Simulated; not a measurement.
# Sn2Ti4O8, PBE +U: a self-consistent calculation at fixed positions

Program: an electronic-structure code (development build), plane waves with its own PAW datasets. The cell is a known structure type with other elements put in, at an estimated volume. It was generated, and needn't be a real material.

## Input

Lengths are in Å, energies in eV and positions fractional. Keys for the starting density, mixing and convergence are left out.

```yaml
crystal:
  lattice:
    - [0.0, 4.17635794, 4.17635794]
    - [4.17635794, 0.0, 4.17635794]
    - [4.17635794, 4.17635794, 0.0]
  atoms:
    - { symbol: Sn, position: [0.125, 0.125, 0.125], spin: 0.0 }
    - { symbol: Sn, position: [0.875, 0.875, 0.875], spin: 0.0 }
    - { symbol: Ti, position: [0.5, 0.5, 0.5], spin: 1.0 }
    - { symbol: Ti, position: [0.0, 0.5, 0.5], spin: 1.0 }
    - { symbol: Ti, position: [0.5, 0.5, 0.0], spin: 1.0 }
    - { symbol: Ti, position: [0.5, 0.0, 0.5], spin: 1.0 }
    - { symbol: O, position: [0.2441, 0.2441, 0.2441], spin: 0.0 }
    - { symbol: O, position: [0.2323, 0.7559, 0.7559], spin: 0.0 }
    - { symbol: O, position: [0.2441, 0.2441, 0.7677], spin: 0.0 }
    - { symbol: O, position: [0.7559, 0.2323, 0.7559], spin: 0.0 }
    - { symbol: O, position: [0.7677, 0.2441, 0.2441], spin: 0.0 }
    - { symbol: O, position: [0.7559, 0.7559, 0.7559], spin: 0.0 }
    - { symbol: O, position: [0.2441, 0.7677, 0.2441], spin: 0.0 }
    - { symbol: O, position: [0.7559, 0.7559, 0.2323], spin: 0.0 }
kpoints:
  mp_grid: { grid: [4, 4, 4], shift: [0.0, 0.0, 0.0] }
magnetization:
  spin_polarized: true
scf:
  occupations: { method: fermi_dirac }
  lower_state_search: full
hamiltonian:
  pseudopotentials: { kind: paw }
  xc: pbe
  hubbard:
    projectors: all-electron-ortho-atomic
    sites: [{ species: Ti, l: d, u_eff: 2.41 }]
basis:
  ecutwfc: 420
```

## Result

- Free energy: -26576.8413 eV per cell, -1898.3458 eV per atom (its zero depends on the PAW datasets)
- Energy extrapolated to zero smearing: -26576.8335 eV per cell
- Valence electrons: 124
- k-points at the start of the run: 36 (the crystal's symmetry wasn't imposed)
- Spin: collinear
- Total spin moment of the cell: about 0.0 μB

Electrons near each atom are the smooth valence density's integral over a sphere (radii in Å: Sn 1.40, Ti 1.40, O 0.95). The spheres may overlap, only waves up to 11 Å⁻¹ are summed, and the values aren't ionic charges. The spin moments are the program's own, from other spheres that don't overlap.

| Atom | Electrons | Spin moment, μB |
|---|---|---|
| Sn 1 | 15.13 | 0.00 |
| Sn 2 | 15.13 | 0.00 |
| Ti 3 | 11.35 | -1.12 |
| Ti 4 | 11.37 | -1.23 |
| Ti 5 | 11.37 | 1.23 |
| Ti 6 | 11.35 | 1.12 |
| O 7 | 5.98 | -0.01 |
| O 8 | 5.98 | 0.00 |
| O 9 | 5.98 | 0.00 |
| O 10 | 5.98 | 0.01 |
| O 11 | 5.98 | 0.00 |
| O 12 | 5.98 | -0.01 |
| O 13 | 5.98 | 0.01 |
| O 14 | 5.98 | 0.00 |

Long-wave Fourier components of the smooth valence density, as its integral over the cell times exp(-iG·r), in electrons:

| h k l | d, Å | Re | Im |
|---|---|---|---|
| 0 0 1 | 4.822 | -1.56 | 0.00 |
| 0 1 0 | 4.822 | -1.60 | 0.00 |
| 1 0 0 | 4.822 | -1.56 | 0.00 |
| 1 1 1 | 4.822 | 1.60 | 0.00 |
| 1 0 1 | 4.176 | -0.07 | 0.00 |
| 1 2 1 | 2.953 | -16.3 | 0.00 |
| 2 1 1 | 2.953 | -16.3 | 0.00 |
| 0 1 -1 | 2.953 | 16.3 | 0.00 |
| 1 0 -1 | 2.953 | 16.2 | 0.00 |
| 1 1 2 | 2.953 | -16.2 | 0.00 |
| 1 -1 0 | 2.953 | 16.2 | 0.00 |
| 1 1 -1 | 2.518 | 23.2 | 0.00 |
| 1 2 0 | 2.518 | -23.0 | 0.00 |
| 1 2 2 | 2.518 | -23.1 | 0.00 |

This state isn't known to be the ground state.
